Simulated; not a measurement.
# O6NiMoSr2, LDA with spin-orbit coupling: a self-consistent calculation at fixed positions

Program: an electronic-structure code (development build), plane waves with its own PAW datasets. The cell is strained, with displaced atoms. It was generated, and needn't be a real material.

## Input

Lengths are in Å, energies in eV and positions fractional. Keys for the starting density, mixing and convergence are left out.

```yaml
crystal:
  lattice:
    - [0.000329, 5.664616, 0.001618]
    - [5.658856, 0.000329, 0.046925]
    - [2.796211, 2.831321, -4.04539]
  atoms:
    - { symbol: O, position: [0.218195, 0.246545, 0.513879] }
    - { symbol: O, position: [0.762902, 0.767622, 0.479999] }
    - { symbol: Ni, position: [0.486036, 0.467417, 0.010809] }
    - { symbol: Mo, position: [0.977879, 0.000251, 0.007951] }
    - { symbol: Sr, position: [0.806015, 0.303093, 0.478506] }
    - { symbol: Sr, position: [0.240973, 0.743443, 0.518342] }
    - { symbol: O, position: [0.238153, 0.281514, 0.012215] }
    - { symbol: O, position: [0.252848, 0.768562, 0.993688] }
    - { symbol: O, position: [0.774945, 0.736309, 0.028614] }
    - { symbol: O, position: [0.702909, 0.244329, 0.017567] }
kpoints:
  mp_grid: { grid: [4, 4, 5], shift: [0.0, 0.5, 0.5] }
magnetization:
  noncollinear: true
  spin_orbit: true
scf:
  occupations: { method: fermi_dirac }
hamiltonian:
  pseudopotentials: { kind: paw_fr }
  xc: lda
basis:
  ecutwfc: 420
```

## Result

- Free energy: -20844.6230 eV per cell, -2084.4623 eV per atom (its zero depends on the PAW datasets)
- Energy extrapolated to zero smearing: -20844.5446 eV per cell
- Valence electrons: 88
- k-points at the start of the run: 40
- Spin: spinor wavefunctions, with every site's spin moment under 0.01 μB

Electrons near each atom are the smooth valence density's integral over a sphere (radii in Å: O 0.95, Ni 1.38, Mo 1.40, Sr 1.40). The spheres may overlap, only waves up to 11 Å⁻¹ are summed, and the values aren't ionic charges.

| Atom | Electrons |
|---|---|
| O 1 | 5.63 |
| O 2 | 5.64 |
| Ni 3 | 18.50 |
| Mo 4 | 13.34 |
| Sr 5 | 8.08 |
| Sr 6 | 7.98 |
| O 7 | 5.66 |
| O 8 | 5.59 |
| O 9 | 5.69 |
| O 10 | 5.68 |

Long-wave Fourier components of the smooth valence density, as its integral over the cell times exp(-iG·r), in electrons:

| h k l | d, Å | Re | Im |
|---|---|---|---|
| 0 1 0 | 4.682 | -7.48 | -2.85 |
| 1 0 0 | 4.651 | -1.49 | -0.61 |
| 1 0 1 | 4.648 | -5.90 | 0.23 |
| 0 1 1 | 4.610 | -4.84 | -2.58 |
| 0 0 1 | 4.069 | 22.6 | -3.51 |
| 1 1 1 | 4.003 | 23.1 | 10.8 |
| 1 -1 0 | 4.003 | 22.1 | -1.01 |
| 1 1 0 | 2.871 | 18.7 | 3.98 |
| 1 -1 1 | 2.870 | 19.7 | -4.97 |
| 1 -1 -1 | 2.838 | 20.1 | -0.75 |
| 1 1 2 | 2.837 | 20.1 | 2.77 |
| 2 0 1 | 2.832 | 20.0 | 1.55 |
| 0 2 1 | 2.829 | 19.3 | 4.11 |
| 0 1 -1 | 2.462 | -5.22 | -3.29 |

A later search on this cell and these settings reached a lower state, so the state above isn't the ground state.
